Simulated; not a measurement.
# Hg2Sc2O8, r2SCAN: a self-consistent calculation at fixed positions

Program: an electronic-structure code (development build), plane waves with its own PAW datasets. The cell is a known structure type with other elements put in, at an estimated volume. It was generated, and needn't be a real material.

## Input

Lengths are in Å, energies in eV and positions fractional. Keys for the starting density, mixing and convergence are left out.

```yaml
crystal:
  lattice:
    - [0.0, 6.164838, 0.0]
    - [5.824221, -3.082419, 0.0]
    - [2.07601, 0.0, -4.853268]
  atoms:
    - { symbol: Hg, position: [0.5, 0.5, 0.0] }
    - { symbol: Hg, position: [0.0, 0.5, 0.5] }
    - { symbol: Sc, position: [0.1879, 0.0, 0.75] }
    - { symbol: Sc, position: [0.8121, 0.0, 0.25] }
    - { symbol: O, position: [0.1884, 0.1932, 0.9721] }
    - { symbol: O, position: [0.9952, 0.8068, 0.5279] }
    - { symbol: O, position: [0.8116, 0.8068, 0.0279] }
    - { symbol: O, position: [0.0048, 0.1932, 0.4721] }
    - { symbol: O, position: [0.4838, 0.232, 0.5255] }
    - { symbol: O, position: [0.2518, 0.768, 0.9745] }
    - { symbol: O, position: [0.5162, 0.768, 0.4745] }
    - { symbol: O, position: [0.7482, 0.232, 0.0255] }
kpoints:
  mp_grid: { grid: [4, 4, 4], shift: [0.0, 0.5, 0.0] }
magnetization:
  spin_polarized: false
scf:
  occupations: { method: fermi_dirac }
  lower_state_search: "off"
hamiltonian:
  pseudopotentials: { kind: paw }
  xc: r2scan
basis:
  ecutwfc: 500
```

## Result

- Free energy: -36473.0869 eV per cell, -3039.4239 eV per atom (its zero depends on the PAW datasets)
- Energy extrapolated to zero smearing: -36472.8038 eV per cell
- Valence electrons: 110
- k-points at the start of the run: 22
- Spin: not polarised

Electrons near each atom are the smooth valence density's integral over a sphere (radii in Å: Hg 1.40, Sc 1.40, O 0.95). The spheres may overlap, only waves up to 11 Å⁻¹ are summed, and the values aren't ionic charges.

| Atom | Electrons |
|---|---|
| Hg 1 | 18.38 |
| Hg 2 | 18.38 |
| Sc 3 | 11.07 |
| Sc 4 | 11.07 |
| O 5 | 5.57 |
| O 6 | 5.57 |
| O 7 | 5.57 |
| O 8 | 5.57 |
| O 9 | 5.50 |
| O 10 | 5.50 |
| O 11 | 5.50 |
| O 12 | 5.50 |

Long-wave Fourier components of the smooth valence density, as its integral over the cell times exp(-iG·r), in electrons:

| h k l | d, Å | Re | Im |
|---|---|---|---|
| 0 1 0 | 5.355 | -5.71 | 0.00 |
| 1 0 0 | 5.343 | 10.8 | 0.00 |
| 1 -1 0 | 5.343 | 10.8 | 0.00 |
| 1 0 1 | 4.005 | -8.50 | 0.00 |
| 1 -1 -1 | 4.005 | 8.50 | 0.00 |
| 1 0 -1 | 3.286 | -38.8 | 0.00 |
| 1 -1 1 | 3.286 | 38.8 | 0.00 |
| 1 1 1 | 3.134 | 37.4 | 0.00 |
| 1 -2 -1 | 3.134 | -37.4 | 0.00 |
| 1 1 0 | 3.089 | 8.20 | 0.00 |
| 1 -2 0 | 3.089 | 8.20 | 0.00 |
| 2 -1 0 | 3.082 | -28.9 | 0.00 |
| 0 2 0 | 2.677 | 5.80 | 0.00 |
| 2 0 0 | 2.671 | 16.3 | 0.00 |

This state isn't known to be the ground state.
